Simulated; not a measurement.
# Au2In2Ca, PBE: a self-consistent calculation at fixed positions

Program: an electronic-structure code (development build), plane waves with its own PAW datasets. The cell is a known structure type with other elements put in, then strained and with its atoms displaced. It was generated, and needn't be a real material.

## Input

Lengths are in Å, energies in eV and positions fractional. Keys for the starting density, mixing and convergence are left out.

```yaml
crystal:
  lattice:
    - [-0.053642, 4.494258, 0.006913]
    - [4.522426, -0.053642, -0.040547]
    - [2.285567, 2.211583, -5.732686]
  atoms:
    - { symbol: Au, position: [0.770256, 0.235559, 0.484773] }
    - { symbol: Au, position: [0.207766, 0.70439, 0.531859] }
    - { symbol: In, position: [0.411454, 0.428925, 0.231504] }
    - { symbol: In, position: [0.574358, 0.602522, 0.749539] }
    - { symbol: Ca, position: [0.030473, 0.035064, 0.982206] }
kpoints:
  mp_grid: { grid: [4, 4, 3], shift: [0.5, 0.0, 0.5] }
magnetization:
  spin_polarized: false
scf:
  occupations: { method: gaussian, width: 0.1205 }
  lower_state_search: "off"
hamiltonian:
  pseudopotentials: { kind: paw }
  xc: pbe
basis:
  ecutwfc: 420
```

## Result

- Free energy: -39312.5278 eV per cell, -7862.5056 eV per atom (its zero depends on the PAW datasets)
- Energy extrapolated to zero smearing: -39312.5166 eV per cell
- Valence electrons: 74
- k-points at the start of the run: 24
- Spin: not polarised

Electrons near each atom are the smooth valence density's integral over a sphere (radii in Å: Au 1.40, In 1.40, Ca 1.40). The spheres may overlap, only waves up to 11 Å⁻¹ are summed, and the values aren't ionic charges.

| Atom | Electrons |
|---|---|
| Au 1 | 17.91 |
| Au 2 | 17.98 |
| In 3 | 11.64 |
| In 4 | 11.77 |
| Ca 5 | 8.36 |

Long-wave Fourier components of the smooth valence density, as its integral over the cell times exp(-iG·r), in electrons:

| h k l | d, Å | Re | Im |
|---|---|---|---|
| 0 0 1 | 5.715 | -23.3 | 2.70 |
| 0 1 1 | 4.230 | -5.35 | -0.56 |
| 1 0 0 | 4.186 | -4.08 | -1.70 |
| 0 1 0 | 4.179 | -12.3 | -0.49 |
| 1 0 1 | 4.178 | -4.65 | -1.66 |
| 1 -1 0 | 3.225 | -2.87 | 5.45 |
| 1 1 1 | 3.150 | -4.07 | -6.58 |
| 0 1 2 | 2.939 | 21.7 | 0.62 |
| 1 0 -1 | 2.910 | 3.91 | -2.66 |
| 1 0 2 | 2.902 | 14.8 | 2.18 |
| 0 1 -1 | 2.888 | 17.1 | -1.52 |
| 0 0 2 | 2.858 | 12.2 | -2.75 |
| 1 -1 -1 | 2.827 | 28.0 | -1.80 |
| 1 -1 1 | 2.792 | 27.0 | -2.95 |

This state isn't known to be the ground state.
